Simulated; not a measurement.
# I2Zn2O8H2, r2SCAN: a self-consistent calculation at fixed positions

Program: an electronic-structure code (development build), plane waves with its own PAW datasets. The cell is a slab in vacuum. It was generated, and needn't be a real material.

## Input

Lengths are in Å, energies in eV and positions fractional. Keys for the starting density, mixing and convergence are left out.

```yaml
crystal:
  lattice:
    - [6.046872, 0.0, 0.0]
    - [1.809981, -7.597171, 0.0]
    - [0.0, 0.0, 14.279691]
  atoms:
    - { symbol: I, position: [0.555488, 0.578885, 0.195597] }
    - { symbol: I, position: [0.74434, 0.071304, 0.157472] }
    - { symbol: Zn, position: [0.149467, 0.352558, 0.177165] }
    - { symbol: Zn, position: [0.038366, 0.661252, 0.047928] }
    - { symbol: O, position: [0.25194, 0.587868, 0.159849] }
    - { symbol: O, position: [0.949594, 0.953107, 0.07769] }
    - { symbol: O, position: [0.483261, 0.834599, 0.208698] }
    - { symbol: O, position: [0.821315, 0.283387, 0.159813] }
    - { symbol: O, position: [0.388474, 0.678393, 0.086086] }
    - { symbol: O, position: [0.733023, 0.109604, 0.0503] }
    - { symbol: O, position: [0.301047, 0.067023, 0.173014] }
    - { symbol: O, position: [0.897155, 0.467084, 0.095535] }
    - { symbol: H, position: [0.442135, 0.032586, 0.129915] }
    - { symbol: H, position: [0.756803, 0.481499, 0.095219] }
kpoints:
  mp_grid: { grid: [3, 3, 1], shift: [0.5, 0.0, 0.0] }
magnetization:
  spin_polarized: false
scf:
  occupations: { method: fermi_dirac }
  lower_state_search: "off"
hamiltonian:
  pseudopotentials: { kind: paw }
  xc: r2scan
basis:
  ecutwfc: 500
```

## Result

- Free energy: -26254.6779 eV per cell, -1875.3341 eV per atom (its zero depends on the PAW datasets)
- Energy extrapolated to zero smearing: -26254.6117 eV per cell
- Valence electrons: 108
- k-points at the start of the run: 5
- Spin: not polarised

Electrons near each atom are the smooth valence density's integral over a sphere (radii in Å: I 1.40, Zn 1.40, O 0.95, H 0.66). The spheres may overlap, only waves up to 11 Å⁻¹ are summed, and the values aren't ionic charges.

| Atom | Electrons |
|---|---|
| I 1 | 15.70 |
| I 2 | 17.20 |
| Zn 3 | 11.22 |
| Zn 4 | 11.12 |
| O 5 | 5.78 |
| O 6 | 5.77 |
| O 7 | 5.57 |
| O 8 | 5.82 |
| O 9 | 5.67 |
| O 10 | 6.11 |
| O 11 | 5.65 |
| O 12 | 6.04 |
| H 13 | 0.96 |
| H 14 | 1.56 |

Long-wave Fourier components of the smooth valence density, as its integral over the cell times exp(-iG·r), in electrons:

| h k l | d, Å | Re | Im |
|---|---|---|---|
| 0 0 1 | 14.280 | 63.9 | -76.6 |
| 0 1 0 | 7.597 | -8.14 | 2.90 |
| 0 0 2 | 7.140 | -15.6 | -76.4 |
| 0 1 1 | 6.707 | -5.02 | 10.4 |
| 0 1 -1 | 6.707 | -1.57 | -3.00 |
| 1 0 0 | 5.882 | 1.62 | 9.07 |
| 1 0 1 | 5.439 | 15.2 | 14.3 |
| 1 0 -1 | 5.439 | 5.57 | 0.02 |
| 1 1 0 | 5.281 | 10.6 | 4.46 |
| 0 1 2 | 5.203 | 1.44 | 11.9 |
| 0 1 -2 | 5.203 | 6.25 | 3.26 |
| 1 1 1 | 4.953 | 2.74 | 4.60 |
| 1 1 -1 | 4.953 | 12.4 | 17.4 |
| 0 0 3 | 4.760 | -46.1 | -19.6 |

This state isn't known to be the ground state.
